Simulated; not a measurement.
# TlSc3B, PBE: a self-consistent calculation at fixed positions

Program: an electronic-structure code (development build), plane waves with its own PAW datasets. The cell is disordered. It was generated, and needn't be a real material.

## Input

Lengths are in Å, energies in eV and positions fractional. Keys for the starting density, mixing and convergence are left out.

```yaml
crystal:
  lattice:
    - [5.010266, 0.422746, -0.793512]
    - [0.172458, 4.280691, -0.132155]
    - [-0.458475, -0.652194, 4.595362]
  atoms:
    - { symbol: Tl, position: [0.679666, 0.643935, 0.992188] }
    - { symbol: Sc, position: [0.290325, 0.222823, 0.852752] }
    - { symbol: Sc, position: [0.755293, 0.065789, 0.515399] }
    - { symbol: Sc, position: [0.203024, 0.81641, 0.247506] }
    - { symbol: B, position: [0.622248, 0.578314, 0.492721] }
kpoints:
  mp_grid: { grid: [4, 4, 4], shift: [0.5, 0.5, 0.0] }
magnetization:
  spin_polarized: false
scf:
  occupations: { method: fermi_dirac }
  lower_state_search: "off"
hamiltonian:
  pseudopotentials: { kind: paw }
  xc: pbe
basis:
  ecutwfc: 420
```

## Result

- Free energy: -18003.9558 eV per cell, -3600.7912 eV per atom (its zero depends on the PAW datasets)
- Energy extrapolated to zero smearing: -18003.8742 eV per cell
- Valence electrons: 49
- k-points at the start of the run: 32
- Spin: not polarised

Electrons near each atom are the smooth valence density's integral over a sphere (radii in Å: Tl 1.40, Sc 1.40, B 1.15). The spheres may overlap, only waves up to 11 Å⁻¹ are summed, and the values aren't ionic charges.

| Atom | Electrons |
|---|---|
| Tl 1 | 11.70 |
| Sc 2 | 9.63 |
| Sc 3 | 9.92 |
| Sc 4 | 9.76 |
| B 5 | 2.78 |

Long-wave Fourier components of the smooth valence density, as its integral over the cell times exp(-iG·r), in electrons:

| h k l | d, Å | Re | Im |
|---|---|---|---|
| 1 0 0 | 4.894 | -5.35 | 2.70 |
| 0 0 1 | 4.452 | 4.08 | -0.54 |
| 0 1 0 | 4.205 | 4.48 | 4.47 |
| 1 0 -1 | 3.789 | -1.19 | -1.82 |
| 1 1 0 | 3.334 | 0.06 | -2.49 |
| 0 1 -1 | 3.309 | -20.4 | 5.40 |
| 1 1 -1 | 3.129 | -8.71 | 0.96 |
| 1 -1 0 | 3.062 | 6.83 | -2.84 |
| 1 0 1 | 2.952 | -4.97 | -7.83 |
| 0 1 1 | 2.855 | 2.49 | 2.22 |
| 1 -1 -1 | 2.580 | 11.7 | -15.7 |
| 1 -1 1 | 2.470 | 7.09 | 0.67 |
| 2 0 0 | 2.447 | -17.3 | -4.94 |
| 2 0 -1 | 2.409 | 3.71 | -1.82 |

This state isn't known to be the ground state.
